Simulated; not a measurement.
# NbO3K, a composed functional: a self-consistent calculation at fixed positions

Program: an electronic-structure code (development build), plane waves with its own PAW datasets. The cell matches entry 1531431 of the Crystallography Open Database, at 0.986 times its volume per atom.

## Input

Lengths are in Å, energies in eV and positions fractional. Keys for the starting density, mixing and convergence are left out.

```yaml
crystal:
  lattice:
    - [3.976749, 0.0, 0.0]
    - [0.0, 3.976749, 0.0]
    - [0.0, 0.0, 4.043426]
  atoms:
    - { symbol: Nb, position: [0.5, 0.5, 0.5], spin: 1.0 }
    - { symbol: O, position: [0.5, 0.5, 0.044] }
    - { symbol: K, position: [0.0, 0.0, 0.018] }
    - { symbol: O, position: [0.5, 0.0, 0.54] }
    - { symbol: O, position: [0.0, 0.5, 0.54] }
kpoints:
  mp_grid: { grid: [3, 3, 3], shift: [0, 0, 0] }
magnetization:
  spin_polarized: true
scf:
  occupations: { method: fermi_dirac, width: 0.0745 }
hamiltonian:
  pseudopotentials: { kind: paw }
  xc:
    exchange: pbe
    correlation: pbe
    exx: { coeff: 0.14, omega: 0.333 }
basis:
  ecutwfc: 420
```

## Result

The hybrid ran on the mesh above. Its free energy and density were then corrected to a 5×5×5 mesh, by adding the change that a PBE run showed between the two meshes.

- Free energy: -7798.7424 eV per cell, -1559.7485 eV per atom (its zero depends on the PAW datasets)
- Valence electrons: 40
- k-points at the start of the run: 6
- Spin: collinear, with every site's spin moment under 0.01 μB

Electrons near each atom are the smooth valence density's integral over a sphere (radii in Å: Nb 1.40, O 0.95, K 1.40). The spheres may overlap, only waves up to 11 Å⁻¹ are summed, and the values aren't ionic charges.

| Atom | Electrons |
|---|---|
| Nb 1 | 12.03 |
| O 2 | 5.79 |
| K 3 | 7.93 |
| O 4 | 5.78 |
| O 5 | 5.78 |

Long-wave Fourier components of the smooth valence density, as its integral over the cell times exp(-iG·r), in electrons:

| h k l | d, Å | Re | Im |
|---|---|---|---|
| 0 0 1 | 4.043 | -7.33 | 0.43 |
| 0 1 0 | 3.977 | -7.31 | 0.00 |
| 1 0 0 | 3.977 | -7.31 | 0.00 |
| 0 1 1 | 2.835 | 6.75 | 0.70 |
| 0 1 -1 | 2.835 | 6.75 | -0.70 |
| 1 0 1 | 2.835 | 6.75 | 0.70 |
| 1 0 -1 | 2.835 | 6.75 | -0.70 |
| 1 1 0 | 2.812 | 6.51 | 0.00 |
| 1 -1 0 | 2.812 | 6.51 | 0.00 |
| 1 1 1 | 2.309 | 9.50 | -3.26 |
| 1 1 -1 | 2.309 | 9.50 | 3.26 |
| 1 -1 1 | 2.309 | 9.50 | -3.26 |
| 1 -1 -1 | 2.309 | 9.50 | 3.26 |
| 0 0 2 | 2.022 | 14.8 | -5.34 |

This state isn't known to be the ground state.
